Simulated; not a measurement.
# Pt6Zn2, a composed functional: a self-consistent calculation at fixed positions

Program: an electronic-structure code (development build), plane waves with its own PAW datasets. The cell is a known structure type with other elements put in, at an estimated volume. It was generated, and needn't be a real material.

## Input

Lengths are in Å, energies in eV and positions fractional. Keys for the starting density, mixing and convergence are left out.

```yaml
crystal:
  lattice:
    - [0.0, 0.0, 6.116517]
    - [4.925019, -3.487488, 3.058259]
    - [4.925019, 3.487488, -3.058259]
  atoms:
    - { symbol: Pt, position: [0.5, 0.0, 0.5] }
    - { symbol: Pt, position: [0.0, 0.0, 0.5] }
    - { symbol: Pt, position: [0.5, 0.5, 0.0] }
    - { symbol: Pt, position: [0.0, 0.5, 0.0] }
    - { symbol: Zn, position: [0.5, 0.0, 0.0] }
    - { symbol: Pt, position: [0.5, 0.5, 0.5] }
    - { symbol: Pt, position: [0.0, 0.5, 0.5] }
    - { symbol: Zn, position: [0.0, 0.0, 0.0] }
kpoints:
  mp_grid: { grid: [4, 3, 3], shift: [0.5, 0.0, 0.0] }
magnetization:
  spin_polarized: false
scf:
  occupations: { method: gaussian, width: 0.1134 }
  lower_state_search: "off"
hamiltonian:
  pseudopotentials: { kind: paw }
  xc: { exchange: pbe, correlation: lda }
basis:
  ecutwfc: 420
```

## Result

- Free energy: -82384.9881 eV per cell, -10298.1235 eV per atom (its zero depends on the PAW datasets)
- Energy extrapolated to zero smearing: -82384.9513 eV per cell
- Valence electrons: 132
- k-points at the start of the run: 12
- Spin: not polarised

Electrons near each atom are the smooth valence density's integral over a sphere (radii in Å: Pt 1.40, Zn 1.40). The spheres may overlap, only waves up to 11 Å⁻¹ are summed, and the values aren't ionic charges.

| Atom | Electrons |
|---|---|
| Pt 1 | 16.51 |
| Pt 2 | 16.51 |
| Pt 3 | 16.51 |
| Pt 4 | 16.51 |
| Zn 5 | 10.69 |
| Pt 6 | 16.46 |
| Pt 7 | 16.46 |
| Zn 8 | 10.69 |

Long-wave Fourier components of the smooth valence density, as its integral over the cell times exp(-iG·r), in electrons:

| h k l | d, Å | Re | Im |
|---|---|---|---|
| 0 0 1 | 5.692 | -9.89 | 0.00 |
| 0 1 0 | 5.692 | -9.89 | 0.00 |
| 0 1 1 | 4.925 | -9.20 | 0.00 |
| 0 1 -1 | 3.487 | -6.59 | 0.00 |
| 2 1 -1 | 3.058 | -5.15 | 0.00 |
| 0 1 2 | 2.971 | -4.91 | 0.00 |
| 0 2 1 | 2.971 | -4.91 | 0.00 |
| 0 0 2 | 2.846 | 78.0 | 0.00 |
| 0 2 0 | 2.846 | 78.0 | 0.00 |
| 2 0 -1 | 2.694 | -3.70 | 0.00 |
| 2 1 0 | 2.694 | -3.70 | 0.00 |
| 2 1 -2 | 2.694 | -3.70 | 0.00 |
| 2 2 -1 | 2.694 | -3.70 | 0.00 |
| 2 0 -2 | 2.598 | 71.5 | 0.00 |

This state isn't known to be the ground state.
